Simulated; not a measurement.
# Tl2HgGeSe4, r2SCAN: a self-consistent calculation at fixed positions

Program: an electronic-structure code (development build), plane waves with its own PAW datasets. The cell is a known structure type with other elements put in, at an estimated volume. It was generated, and needn't be a real material.

## Input

Lengths are in Å, energies in eV and positions fractional. Keys for the starting density, mixing and convergence are left out.

```yaml
crystal:
  lattice:
    - [-3.984879, 3.984879, 3.364508]
    - [3.984879, -3.984879, 3.364508]
    - [3.984879, 3.984879, -3.364508]
  atoms:
    - { symbol: Tl, position: [0.5, 0.0, 0.5] }
    - { symbol: Tl, position: [0.0, 0.5, 0.5] }
    - { symbol: Hg, position: [0.5, 0.5, 0.0] }
    - { symbol: Ge, position: [0.0, 0.0, 0.0] }
    - { symbol: Se, position: [0.94972, 0.94972, 0.34988] }
    - { symbol: Se, position: [0.05028, 0.40016, 0.0] }
    - { symbol: Se, position: [0.59984, 0.59984, 0.65012] }
    - { symbol: Se, position: [0.40016, 0.05028, 0.0] }
kpoints:
  mp_grid: { grid: [4, 4, 3], shift: [0.0, 0.0, 0.5] }
magnetization:
  spin_polarized: false
scf:
  occupations: { method: gaussian, width: 0.0227 }
  lower_state_search: "off"
hamiltonian:
  pseudopotentials: { kind: paw }
  xc: r2scan
basis:
  ecutwfc: 500
```

## Result

- Free energy: -62963.4036 eV per cell, -7870.4255 eV per atom (its zero depends on the PAW datasets)
- Energy extrapolated to zero smearing: -62963.4036 eV per cell
- Valence electrons: 124
- k-points at the start of the run: 17
- Spin: not polarised

Electrons near each atom are the smooth valence density's integral over a sphere (radii in Å: Tl 1.40, Hg 1.40, Ge 1.40, Se 1.40). The spheres may overlap, only waves up to 11 Å⁻¹ are summed, and the values aren't ionic charges.

| Atom | Electrons |
|---|---|
| Tl 1 | 11.16 |
| Tl 2 | 11.16 |
| Hg 3 | 18.55 |
| Ge 4 | 12.85 |
| Se 5 | 14.99 |
| Se 6 | 14.99 |
| Se 7 | 14.99 |
| Se 8 | 14.99 |

Long-wave Fourier components of the smooth valence density, as its integral over the cell times exp(-iG·r), in electrons:

| h k l | d, Å | Re | Im |
|---|---|---|---|
| 0 0 1 | 5.636 | 20.0 | 0.00 |
| 1 -1 0 | 5.636 | 20.0 | 0.00 |
| 0 1 0 | 5.141 | -0.95 | 0.00 |
| 0 1 -1 | 5.141 | -0.95 | 0.00 |
| 1 0 0 | 5.141 | -0.95 | 0.00 |
| 1 0 -1 | 5.141 | -0.95 | 0.00 |
| 1 -1 1 | 3.985 | 13.9 | 0.00 |
| 1 -1 -1 | 3.985 | 13.9 | 0.00 |
| 1 1 -1 | 3.365 | -5.36 | 0.00 |
| 2 -1 0 | 3.150 | -5.05 | 32.0 |
| 2 -1 -1 | 3.150 | -5.05 | 32.0 |
| 0 1 1 | 3.150 | -5.05 | -32.0 |
| 0 1 -2 | 3.150 | -5.05 | -32.0 |
| 1 0 1 | 3.150 | -5.05 | -32.0 |

This state isn't known to be the ground state.
